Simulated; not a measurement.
# La4Sn2Zn10, PBEsol: a self-consistent calculation at fixed positions

Program: an electronic-structure code (development build), plane waves with its own PAW datasets. The cell is a known structure type with other elements put in, then strained and with its atoms displaced. It was generated, and needn't be a real material.

## Input

Lengths are in Å, energies in eV and positions fractional. Keys for the starting density, mixing and convergence are left out.

```yaml
crystal:
  lattice:
    - [4.487878, 0.053609, 0.089978]
    - [2.144938, -8.077519, 0.249158]
    - [-0.181846, 0.223434, -9.204]
  atoms:
    - { symbol: La, position: [0.788911, 0.409158, 0.745005] }
    - { symbol: La, position: [0.174744, 0.594027, 0.245021] }
    - { symbol: La, position: [0.000489, 0.993089, 0.998406] }
    - { symbol: La, position: [0.999638, 0.988179, 0.498739] }
    - { symbol: Sn, position: [0.441807, 0.11798, 0.749479] }
    - { symbol: Sn, position: [0.563831, 0.895743, 0.26054] }
    - { symbol: Zn, position: [0.195665, 0.640259, 0.880435] }
    - { symbol: Zn, position: [0.803131, 0.376234, 0.389462] }
    - { symbol: Zn, position: [0.81686, 0.378256, 0.107576] }
    - { symbol: Zn, position: [0.182748, 0.626195, 0.60616] }
    - { symbol: Zn, position: [0.329945, 0.315878, 0.986479] }
    - { symbol: Zn, position: [0.65361, 0.687477, 0.490556] }
    - { symbol: Zn, position: [0.652759, 0.680698, 0.010002] }
    - { symbol: Zn, position: [0.355189, 0.309407, 0.507391] }
    - { symbol: Zn, position: [0.616919, 0.788842, 0.754458] }
    - { symbol: Zn, position: [0.408409, 0.198163, 0.252913] }
kpoints:
  mp_grid: { grid: [4, 3, 2], shift: [0.5, 0.5, 0.0] }
magnetization:
  spin_polarized: false
scf:
  occupations: { method: fermi_dirac }
  lower_state_search: "off"
hamiltonian:
  pseudopotentials: { kind: paw }
  xc: pbesol
basis:
  ecutwfc: 420
```

## Result

- Free energy: -69360.5219 eV per cell, -4335.0326 eV per atom (its zero depends on the PAW datasets)
- Energy extrapolated to zero smearing: -69360.3818 eV per cell
- Valence electrons: 192
- k-points at the start of the run: 12
- Spin: not polarised

Electrons near each atom are the smooth valence density's integral over a sphere (radii in Å: La 1.40, Sn 1.40, Zn 1.40). The spheres may overlap, only waves up to 11 Å⁻¹ are summed, and the values aren't ionic charges.

| Atom | Electrons |
|---|---|
| La 1 | 8.29 |
| La 2 | 8.27 |
| La 3 | 8.16 |
| La 4 | 8.21 |
| Sn 5 | 12.43 |
| Sn 6 | 12.48 |
| Zn 7 | 11.41 |
| Zn 8 | 11.36 |
| Zn 9 | 11.40 |
| Zn 10 | 11.40 |
| Zn 11 | 11.38 |
| Zn 12 | 11.44 |
| Zn 13 | 11.41 |
| Zn 14 | 11.42 |
| Zn 15 | 11.31 |
| Zn 16 | 11.35 |

Long-wave Fourier components of the smooth valence density, as its integral over the cell times exp(-iG·r), in electrons:

| h k l | d, Å | Re | Im |
|---|---|---|---|
| 0 0 1 | 9.190 | -1.34 | 0.56 |
| 0 1 0 | 8.095 | -20.2 | 1.50 |
| 0 1 -1 | 6.231 | 13.0 | 1.27 |
| 0 1 1 | 5.929 | -14.5 | -1.06 |
| 0 0 2 | 4.595 | 5.36 | 2.73 |
| 1 0 0 | 4.350 | -25.3 | 1.93 |
| 1 1 0 | 4.293 | -25.5 | 1.82 |
| 0 1 -2 | 4.085 | -17.8 | -1.92 |
| 0 2 0 | 4.048 | -24.3 | -0.69 |
| 1 0 -1 | 3.972 | -8.09 | -0.76 |
| 1 1 -1 | 3.970 | 8.14 | -4.16 |
| 0 1 2 | 3.913 | -19.9 | 2.75 |
| 1 0 1 | 3.893 | 11.6 | -1.35 |
| 1 1 1 | 3.814 | -7.81 | -0.42 |

This state isn't known to be the ground state.
